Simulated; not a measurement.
# O6Ba2Mn2, PBEsol: a self-consistent calculation at fixed positions

Program: an electronic-structure code (development build), plane waves with its own PAW datasets. The cell matches entry 4002228 of the Crystallography Open Database, at 1.017 times its volume per atom.

## Input

Lengths are in Å, energies in eV and positions fractional. Keys for the starting density, mixing and convergence are left out.

```yaml
crystal:
  lattice:
    - [5.731596, 0.0, 0.0]
    - [-2.865798, 4.963712, 0.0]
    - [0.0, 0.0, 4.842253]
  atoms:
    - { symbol: O, position: [0.1495, 0.299, 0.25], spin: 0.0 }
    - { symbol: O, position: [0.8505, 0.1495, 0.75], spin: 0.0 }
    - { symbol: O, position: [0.701, 0.8505, 0.25], spin: 0.0 }
    - { symbol: O, position: [0.8505, 0.701, 0.75], spin: 0.0 }
    - { symbol: O, position: [0.1495, 0.8505, 0.25], spin: 0.0 }
    - { symbol: O, position: [0.299, 0.1495, 0.75], spin: 0.0 }
    - { symbol: Ba, position: [0.3333, 0.6667, 0.75], spin: 0.0 }
    - { symbol: Ba, position: [0.6666, 0.3333, 0.25], spin: 0.0 }
    - { symbol: Mn, position: [0.0, 0.0, 0.0], spin: 4.5 }
    - { symbol: Mn, position: [0.0, 0.0, 0.5], spin: -4.5 }
kpoints:
  mp_grid: { grid: [4, 4, 4], shift: [0.0, 0.0, 0.0] }
magnetization:
  spin_polarized: true
  magnetic_field: -8.37
scf:
  occupations: { method: methfessel_paxton, width: 0.2408 }
hamiltonian:
  pseudopotentials: { kind: paw }
  xc: pbesol
basis:
  ecutwfc: 420
```

## Result

- Free energy: -22836.3158 eV per cell, -2283.6316 eV per atom (its zero depends on the PAW datasets)
- Energy extrapolated to zero smearing: -22836.3158 eV per cell
- Valence electrons: 86
- k-points at the start of the run: 24
- Spin: collinear
- Total spin moment of the cell: about 0.0 μB

Electrons near each atom are the smooth valence density's integral over a sphere (radii in Å: O 0.95, Ba 1.40, Mn 1.40). The spheres may overlap, only waves up to 11 Å⁻¹ are summed, and the values aren't ionic charges. The spin moments are the program's own, from other spheres that don't overlap.

| Atom | Electrons | Spin moment, μB |
|---|---|---|
| O 1 | 5.65 | 0.00 |
| O 2 | 5.65 | 0.00 |
| O 3 | 5.65 | 0.00 |
| O 4 | 5.65 | 0.00 |
| O 5 | 5.65 | 0.00 |
| O 6 | 5.65 | 0.00 |
| Ba 7 | 7.33 | 0.00 |
| Ba 8 | 7.33 | 0.00 |
| Mn 9 | 16.03 | 2.19 |
| Mn 10 | 16.03 | -2.19 |

Long-wave Fourier components of the smooth valence density, as its integral over the cell times exp(-iG·r), in electrons:

| h k l | d, Å | Re | Im |
|---|---|---|---|
| 0 1 0 | 4.964 | 28.6 | 0.00 |
| 1 0 0 | 4.964 | 28.6 | 0.00 |
| 1 -1 0 | 4.964 | 28.6 | 0.00 |
| 0 1 1 | 3.466 | -1.07 | 0.00 |
| 0 1 -1 | 3.466 | 1.07 | 0.00 |
| 1 0 1 | 3.466 | 1.07 | 0.00 |
| 1 0 -1 | 3.466 | -1.07 | 0.00 |
| 1 -1 1 | 3.466 | -1.07 | 0.00 |
| 1 -1 -1 | 3.466 | 1.07 | 0.00 |
| 1 1 0 | 2.866 | 18.3 | 0.00 |
| 1 -2 0 | 2.866 | 18.3 | 0.00 |
| 2 -1 0 | 2.866 | 18.3 | 0.00 |
| 0 2 0 | 2.482 | 4.77 | 0.00 |
| 2 0 0 | 2.482 | 4.77 | 0.00 |

This state isn't known to be the ground state.
